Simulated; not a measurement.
# CeMn2Si2, PBE: a self-consistent calculation at fixed positions

Program: an electronic-structure code (development build), plane waves with its own PAW datasets. The cell is a known structure type with other elements put in, then strained and with its atoms displaced. It was generated, and needn't be a real material.

## Input

Lengths are in Å, energies in eV and positions fractional. Keys for the starting density, mixing and convergence are left out.

```yaml
crystal:
  lattice:
    - [0.009762, 4.046459, -0.000985]
    - [4.053607, 0.009762, 0.013831]
    - [2.013529, 2.029404, -5.316587]
  atoms:
    - { symbol: Ce, position: [0.959697, 0.035745, 0.029099] }
    - { symbol: Mn, position: [0.773336, 0.245829, 0.509916] }
    - { symbol: Mn, position: [0.272211, 0.770014, 0.526195] }
    - { symbol: Si, position: [0.331294, 0.336298, 0.278091] }
    - { symbol: Si, position: [0.627225, 0.583952, 0.748038] }
kpoints:
  mp_grid: { grid: [5, 5, 4], shift: [0.5, 0.0, 0.5] }
magnetization:
  spin_polarized: false
scf:
  occupations: { method: fermi_dirac, width: 0.0126 }
  lower_state_search: "off"
hamiltonian:
  pseudopotentials: { kind: paw }
  xc: pbe
basis:
  ecutwfc: 420
```

## Result

- Free energy: -15646.1027 eV per cell, -3129.2205 eV per atom (its zero depends on the PAW datasets)
- Energy extrapolated to zero smearing: -15646.0996 eV per cell
- Valence electrons: 50
- k-points at the start of the run: 50
- Spin: not polarised

Electrons near each atom are the smooth valence density's integral over a sphere (radii in Å: Ce 1.40, Mn 1.40, Si 1.40). The spheres may overlap, only waves up to 11 Å⁻¹ are summed, and the values aren't ionic charges.

| Atom | Electrons |
|---|---|
| Ce 1 | 9.32 |
| Mn 2 | 14.83 |
| Mn 3 | 14.77 |
| Si 4 | 3.76 |
| Si 5 | 3.72 |

Long-wave Fourier components of the smooth valence density, as its integral over the cell times exp(-iG·r), in electrons:

| h k l | d, Å | Re | Im |
|---|---|---|---|
| 0 0 1 | 5.323 | -18.4 | 1.47 |
| 0 1 0 | 3.797 | 5.47 | -2.23 |
| 1 0 1 | 3.783 | 4.72 | 0.04 |
| 1 0 0 | 3.782 | 4.09 | 1.31 |
| 0 1 1 | 3.780 | 0.58 | -2.48 |
| 1 1 1 | 2.871 | -13.2 | 6.11 |
| 1 -1 0 | 2.857 | -14.5 | 3.57 |
| 0 1 -1 | 2.679 | 4.24 | 0.23 |
| 1 0 2 | 2.669 | 2.91 | 0.29 |
| 1 0 -1 | 2.667 | 3.43 | 1.86 |
| 0 0 2 | 2.662 | 20.4 | -5.32 |
| 0 1 2 | 2.661 | 7.48 | -2.80 |
| 1 1 0 | 2.531 | 21.0 | -3.58 |
| 1 -1 1 | 2.523 | 21.0 | -2.89 |

This state isn't known to be the ground state.
